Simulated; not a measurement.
# Ca2Mn2, PBE: a self-consistent calculation at fixed positions

Program: an electronic-structure code (development build), plane waves with its own PAW datasets. The cell is a known structure type with other elements put in, at an estimated volume. It was generated, and needn't be a real material.

## Input

Lengths are in Å, energies in eV and positions fractional. Keys for the starting density, mixing and convergence are left out.

```yaml
crystal:
  lattice:
    - [0.0, 2.689313, 2.689313]
    - [5.378626, 0.0, 5.378626]
    - [2.689313, 2.689313, 0.0]
  atoms:
    - { symbol: Ca, position: [0.0, 0.0, 0.0] }
    - { symbol: Mn, position: [0.5, 0.25, 0.5], spin: 3.98, spin_axis: [-0.89227, 0.43994, -0.10149] }
    - { symbol: Ca, position: [0.0, 0.5, 0.0] }
    - { symbol: Mn, position: [0.5, 0.75, 0.5], spin: 3.98, spin_axis: [0.7078, 0.42856, 0.56157] }
kpoints:
  mp_grid: { grid: [6, 3, 6], shift: [0.0, 0.5, 0.0] }
magnetization:
  noncollinear: true
  spin_orbit: false
scf:
  occupations: { method: fermi_dirac, width: 0.0278 }
hamiltonian:
  pseudopotentials: { kind: paw }
  xc: pbe
basis:
  ecutwfc: 420
```

## Result

The moments were held by a constraint that the input above leaves out: spin_locking {"lock_directions": true}.

- Free energy: -11425.8340 eV per cell, -2856.4585 eV per atom (its zero depends on the PAW datasets)
- Energy extrapolated to zero smearing: -11425.8274 eV per cell
- Valence electrons: 50
- k-points at the start of the run: 108 (the crystal's symmetry wasn't imposed)
- Spin: spinor wavefunctions
- Total spin moment of the cell: about (-0.6, 3.0, 1.6) μB

Electrons near each atom are the smooth valence density's integral over a sphere (radii in Å: Ca 1.40, Mn 1.40). The spheres may overlap, only waves up to 11 Å⁻¹ are summed, and the values aren't ionic charges. The spin moments are the program's own, under a smooth weight round each atom that overlaps its neighbours', so an atom can show some of a neighbour's spin and they needn't add up to the total.

| Atom | Electrons | Spin moment (x, y, z), μB |
|---|---|---|
| Ca 1 | 8.84 | 0.00, 0.01, 0.01 |
| Mn 2 | 14.27 | -2.82, 1.39, -0.32 |
| Ca 3 | 8.84 | 0.00, 0.01, 0.01 |
| Mn 4 | 14.27 | 2.24, 1.35, 1.78 |

Long-wave Fourier components of the smooth valence density, as its integral over the cell times exp(-iG·r), in electrons:

| h k l | d, Å | Re | Im |
|---|---|---|---|
| 0 0 1 | 3.105 | -9.59 | 0.00 |
| 0 2 0 | 3.105 | -9.65 | 0.00 |
| 1 0 0 | 3.105 | -9.59 | 0.00 |
| 1 2 1 | 3.105 | -9.59 | 0.00 |
| 0 2 1 | 2.689 | 29.4 | 0.00 |
| 1 0 1 | 2.689 | 29.4 | 0.00 |
| 1 2 0 | 2.689 | 29.4 | 0.00 |
| 1 4 1 | 1.902 | 21.1 | 0.00 |
| 2 2 1 | 1.902 | 21.1 | 0.00 |
| 0 2 -1 | 1.902 | 21.1 | 0.00 |
| 1 0 -1 | 1.902 | 21.1 | 0.00 |
| 1 2 2 | 1.902 | 21.1 | 0.00 |
| 1 -2 0 | 1.902 | 21.1 | 0.00 |
| 1 4 2 | 1.622 | -6.92 | 0.00 |
